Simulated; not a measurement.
# Au5Ru, r2SCAN: a self-consistent calculation at fixed positions

Program: an electronic-structure code (development build), plane waves with its own PAW datasets. The cell is a known structure type with other elements put in, at an estimated volume. It was generated, and needn't be a real material.

## Input

Lengths are in Å, energies in eV and positions fractional. Keys for the starting density, mixing and convergence are left out.

```yaml
crystal:
  lattice:
    - [5.317809, 0.0, 0.0]
    - [-2.658904, 4.60536, 0.0]
    - [0.0, 0.0, 4.363159]
  atoms:
    - { symbol: Au, position: [0.3333, 0.6667, 0.0] }
    - { symbol: Au, position: [0.6666, 0.3333, 0.0] }
    - { symbol: Ru, position: [0.0, 0.0, 0.0] }
    - { symbol: Au, position: [0.5, 0.0, 0.5] }
    - { symbol: Au, position: [0.5, 0.5, 0.5] }
    - { symbol: Au, position: [0.0, 0.5, 0.5] }
kpoints:
  mp_grid: { grid: [4, 4, 4], shift: [0.0, 0.0, 0.5] }
magnetization:
  spin_polarized: false
scf:
  occupations: { method: methfessel_paxton, width: 0.0495 }
  lower_state_search: "off"
hamiltonian:
  pseudopotentials: { kind: paw }
  xc: r2scan
basis:
  ecutwfc: 500
```

## Result

- Free energy: -71703.4040 eV per cell, -11950.5673 eV per atom (its zero depends on the PAW datasets)
- Energy extrapolated to zero smearing: -71703.4039 eV per cell
- Valence electrons: 111
- k-points at the start of the run: 14
- Spin: not polarised

Electrons near each atom are the smooth valence density's integral over a sphere (radii in Å: Au 1.40, Ru 1.40). The spheres may overlap, only waves up to 11 Å⁻¹ are summed, and the values aren't ionic charges.

| Atom | Electrons |
|---|---|
| Au 1 | 18.08 |
| Au 2 | 18.08 |
| Ru 3 | 14.59 |
| Au 4 | 18.15 |
| Au 5 | 18.15 |
| Au 6 | 18.15 |

Long-wave Fourier components of the smooth valence density, as its integral over the cell times exp(-iG·r), in electrons:

| h k l | d, Å | Re | Im |
|---|---|---|---|
| 0 1 0 | 4.605 | -17.8 | 0.00 |
| 1 0 0 | 4.605 | -17.8 | 0.00 |
| 1 -1 0 | 4.605 | -17.8 | 0.00 |
| 0 0 1 | 4.363 | -2.52 | 0.00 |
| 0 1 1 | 3.167 | 10.1 | 0.00 |
| 0 1 -1 | 3.167 | 10.1 | 0.00 |
| 1 0 1 | 3.167 | 10.1 | 0.00 |
| 1 0 -1 | 3.167 | 10.1 | 0.00 |
| 1 -1 1 | 3.167 | 10.1 | 0.00 |
| 1 -1 -1 | 3.167 | 10.1 | 0.00 |
| 1 -2 0 | 2.659 | 18.9 | 0.01 |
| 1 1 0 | 2.659 | 18.9 | 0.01 |
| 2 -1 0 | 2.659 | 18.9 | 0.01 |
| 0 2 0 | 2.303 | 24.7 | 0.00 |

This state isn't known to be the ground state.
